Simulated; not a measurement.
# CRh2B2Ce, r2SCAN: a self-consistent calculation at fixed positions

Program: an electronic-structure code (development build), plane waves with its own PAW datasets. The cell is strained, with displaced atoms. It was generated, and needn't be a real material.

## Input

Lengths are in Å, energies in eV and positions fractional. Keys for the starting density, mixing and convergence are left out.

```yaml
crystal:
  lattice:
    - [0.007466, 3.868269, -0.010517]
    - [3.858753, 0.007466, -0.006242]
    - [1.941374, 1.951792, -5.133427]
  atoms:
    - { symbol: C, position: [0.001953, 0.016797, 0.014362] }
    - { symbol: Rh, position: [0.756893, 0.281924, 0.491785] }
    - { symbol: Rh, position: [0.254967, 0.737507, 0.508314] }
    - { symbol: B, position: [0.113117, 0.139358, 0.732928] }
    - { symbol: B, position: [0.853694, 0.840132, 0.303975] }
    - { symbol: Ce, position: [0.516963, 0.495827, 0.001956] }
kpoints:
  mp_grid: { grid: [5, 5, 4], shift: [0.5, 0.0, 0.5] }
magnetization:
  spin_polarized: true
scf:
  occupations: { method: fermi_dirac, width: 0.0211 }
hamiltonian:
  pseudopotentials: { kind: paw }
  xc: r2scan
basis:
  ecutwfc: 500
```

## Result

- Free energy: -19988.8153 eV per cell, -3331.4692 eV per atom (its zero depends on the PAW datasets)
- Energy extrapolated to zero smearing: -19988.8121 eV per cell
- Valence electrons: 56
- k-points at the start of the run: 50
- Spin: collinear
- Total spin moment of the cell: about 0.6 μB

Electrons near each atom are the smooth valence density's integral over a sphere (radii in Å: C 1.06, Rh 1.40, B 1.15, Ce 1.40). The spheres may overlap, only waves up to 11 Å⁻¹ are summed, and the values aren't ionic charges. The spin moments are the program's own, from other spheres that don't overlap.

| Atom | Electrons | Spin moment, μB |
|---|---|---|
| C 1 | 4.27 | -0.02 |
| Rh 2 | 16.66 | -0.04 |
| Rh 3 | 16.63 | -0.04 |
| B 4 | 3.39 | 0.00 |
| B 5 | 3.52 | 0.00 |
| Ce 6 | 9.30 | 0.60 |

Long-wave Fourier components of the smooth valence density, as its integral over the cell times exp(-iG·r), in electrons:

| h k l | d, Å | Re | Im |
|---|---|---|---|
| 0 0 1 | 5.125 | -18.1 | -0.27 |
| 1 0 1 | 3.626 | -0.01 | 0.36 |
| 0 1 1 | 3.615 | 1.31 | -0.91 |
| 1 0 0 | 3.613 | -0.51 | 0.85 |
| 0 1 0 | 3.607 | -4.49 | -0.12 |
| 1 1 1 | 2.737 | -11.2 | 1.29 |
| 1 -1 0 | 2.727 | -11.2 | -0.68 |
| 1 0 2 | 2.568 | -4.99 | 0.37 |
| 0 0 2 | 2.562 | 21.8 | 0.00 |
| 0 1 2 | 2.562 | -3.78 | -0.24 |
| 0 1 -1 | 2.554 | 0.42 | -0.73 |
| 1 0 -1 | 2.554 | -4.02 | 0.12 |
| 1 1 2 | 2.421 | 21.4 | -2.56 |
| 1 -1 1 | 2.409 | 20.9 | 0.04 |

This state isn't known to be the ground state. An open f shell has many self-consistent states, and a run often ends in a higher one.
